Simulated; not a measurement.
# K2H2F4, r2SCAN: a self-consistent calculation at fixed positions

Program: an electronic-structure code (development build), plane waves with its own PAW datasets. The cell matches entry 1009029 of the Crystallography Open Database, at 1.008 times its volume per atom.

## Input

Lengths are in Å, energies in eV and positions fractional. Keys for the starting density, mixing and convergence are left out.

```yaml
crystal:
  lattice:
    - [-2.842337, 2.842337, 3.413812]
    - [2.842337, -2.842337, 3.413812]
    - [2.842337, 2.842337, -3.413812]
  atoms:
    - { symbol: K, position: [0.25, 0.25, 0.0] }
    - { symbol: K, position: [0.75, 0.75, 0.0] }
    - { symbol: H, position: [0.5, 0.0, 0.5] }
    - { symbol: H, position: [0.0, 0.5, 0.5] }
    - { symbol: F, position: [0.6408, 0.1408, 0.7816] }
    - { symbol: F, position: [0.1408, 0.3592, 0.5] }
    - { symbol: F, position: [0.3592, 0.8592, 0.2184] }
    - { symbol: F, position: [0.8592, 0.6408, 0.5] }
kpoints:
  mp_grid: { grid: [4, 4, 5], shift: [0.5, 0.5, 0.5] }
magnetization:
  spin_polarized: false
scf:
  occupations: { method: fermi_dirac }
  lower_state_search: "off"
hamiltonian:
  pseudopotentials: { kind: paw }
  xc: r2scan
basis:
  ecutwfc: 500
```

## Result

- Free energy: -6363.6738 eV per cell, -795.4592 eV per atom (its zero depends on the PAW datasets)
- Energy extrapolated to zero smearing: -6363.6738 eV per cell
- Valence electrons: 48
- k-points at the start of the run: 26
- Spin: not polarised

Electrons near each atom are the smooth valence density's integral over a sphere (radii in Å: K 1.40, H 0.66, F 0.96). The spheres may overlap, only waves up to 11 Å⁻¹ are summed, and the values aren't ionic charges.

| Atom | Electrons |
|---|---|
| K 1 | 7.83 |
| K 2 | 7.83 |
| H 3 | 0.93 |
| H 4 | 0.93 |
| F 5 | 6.80 |
| F 6 | 6.80 |
| F 7 | 6.80 |
| F 8 | 6.80 |

Long-wave Fourier components of the smooth valence density, as its integral over the cell times exp(-iG·r), in electrons:

| h k l | d, Å | Re | Im |
|---|---|---|---|
| 1 -1 0 | 4.020 | 1.34 | 0.00 |
| 0 0 1 | 4.020 | 1.34 | 0.00 |
| 1 1 -1 | 3.414 | 13.4 | 0.00 |
| 1 -1 1 | 2.842 | 6.23 | 0.00 |
| 1 -1 -1 | 2.842 | 6.23 | 0.00 |
| 0 2 -1 | 2.602 | -17.7 | 0.00 |
| 1 1 0 | 2.602 | -17.7 | 0.00 |
| 1 1 -2 | 2.602 | -17.7 | 0.00 |
| 2 0 -1 | 2.602 | -17.7 | 0.00 |
| 1 -2 0 | 2.382 | -14.4 | 0.00 |
| 2 -1 -1 | 2.382 | -14.4 | 0.00 |
| 0 1 1 | 2.382 | 14.4 | 0.00 |
| 0 1 -2 | 2.382 | -14.4 | 0.00 |
| 1 0 1 | 2.382 | -14.4 | 0.00 |

This state isn't known to be the ground state.
